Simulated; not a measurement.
# Hg8Cl8, LDA: a self-consistent calculation at fixed positions

Program: an electronic-structure code (development build), plane waves with its own PAW datasets. The cell is a known structure type with other elements put in, at an estimated volume, with no exact symmetry. It was generated, and needn't be a real material.

## Input

Lengths are in Å, energies in eV and positions fractional. Keys for the starting density, mixing and convergence are left out.

```yaml
crystal:
  lattice:
    - [0.0291923, 6.32173735, 0.02458161]
    - [6.43319886, -3.13131879, -0.00057999]
    - [2.72674807, -0.02538351, -9.81063534]
  atoms:
    - { symbol: Hg, position: [0.498982, 0.47925, 0.014532] }
    - { symbol: Hg, position: [0.967713, 0.503097, 0.481051] }
    - { symbol: Hg, position: [0.608636, 0.017057, 0.755247] }
    - { symbol: Hg, position: [0.424398, 0.006646, 0.252679] }
    - { symbol: Hg, position: [0.167035, 0.905157, 0.878855] }
    - { symbol: Hg, position: [0.240608, 0.088324, 0.619074] }
    - { symbol: Hg, position: [0.83829, 0.099488, 0.10614] }
    - { symbol: Hg, position: [0.785504, 0.899151, 0.414594] }
    - { symbol: Cl, position: [0.263317, 0.1551, 0.046448] }
    - { symbol: Cl, position: [0.130866, 0.844934, 0.428608] }
    - { symbol: Cl, position: [0.751319, 0.879588, 0.928225] }
    - { symbol: Cl, position: [0.863212, 0.154757, 0.571275] }
    - { symbol: Cl, position: [0.476534, 0.380945, 0.35893] }
    - { symbol: Cl, position: [0.143028, 0.610762, 0.136324] }
    - { symbol: Cl, position: [0.473536, 0.60927, 0.637673] }
    - { symbol: Cl, position: [0.879843, 0.354875, 0.840929] }
kpoints:
  mp_grid: { grid: [3, 3, 2], shift: [0.5, 0.5, 0.0] }
magnetization:
  spin_polarized: false
scf:
  occupations: { method: fermi_dirac }
  lower_state_search: "off"
hamiltonian:
  pseudopotentials: { kind: paw }
  xc: lda
basis:
  ecutwfc: 420
```

## Result

- Free energy: -116529.3817 eV per cell, -7283.0864 eV per atom (its zero depends on the PAW datasets)
- Energy extrapolated to zero smearing: -116529.2881 eV per cell
- Valence electrons: 216
- k-points at the start of the run: 10
- Spin: not polarised

Electrons near each atom are the smooth valence density's integral over a sphere (radii in Å: Hg 1.40, Cl 1.28). The spheres may overlap, only waves up to 11 Å⁻¹ are summed, and the values aren't ionic charges.

| Atom | Electrons |
|---|---|
| Hg 1 | 18.75 |
| Hg 2 | 18.83 |
| Hg 3 | 18.97 |
| Hg 4 | 18.69 |
| Hg 5 | 18.64 |
| Hg 6 | 18.63 |
| Hg 7 | 18.57 |
| Hg 8 | 18.66 |
| Cl 9 | 6.53 |
| Cl 10 | 6.62 |
| Cl 11 | 6.43 |
| Cl 12 | 6.54 |
| Cl 13 | 6.08 |
| Cl 14 | 6.08 |
| Cl 15 | 6.10 |
| Cl 16 | 6.14 |

Long-wave Fourier components of the smooth valence density, as the integral over the cell of the density times exp(-iG·r), in electrons:

| h k l | d, Å | Re | Im |
|---|---|---|---|
| 0 0 1 | 9.815 | -1.39 | 2.00 |
| 0 1 0 | 6.215 | 54.9 | -5.80 |
| 0 1 1 | 6.025 | 2.05 | 2.10 |
| 1 0 0 | 5.660 | -3.23 | 3.40 |
| 1 -1 0 | 5.610 | -5.89 | -4.11 |
| 1 0 1 | 5.165 | -12.2 | -2.65 |
| 1 -1 -1 | 5.161 | 4.27 | 4.41 |
| 0 0 2 | 4.908 | 22.0 | 1.72 |
| 0 1 -1 | 4.715 | -0.47 | -14.3 |
| 1 0 -1 | 4.677 | -25.6 | -5.48 |
| 1 -1 1 | 4.624 | 16.1 | 4.21 |
| 0 1 2 | 4.474 | -72.7 | 4.56 |
| 1 -1 -2 | 3.951 | 18.6 | 4.31 |
| 1 0 2 | 3.937 | 20.4 | 14.4 |

This state isn't known to be the ground state.
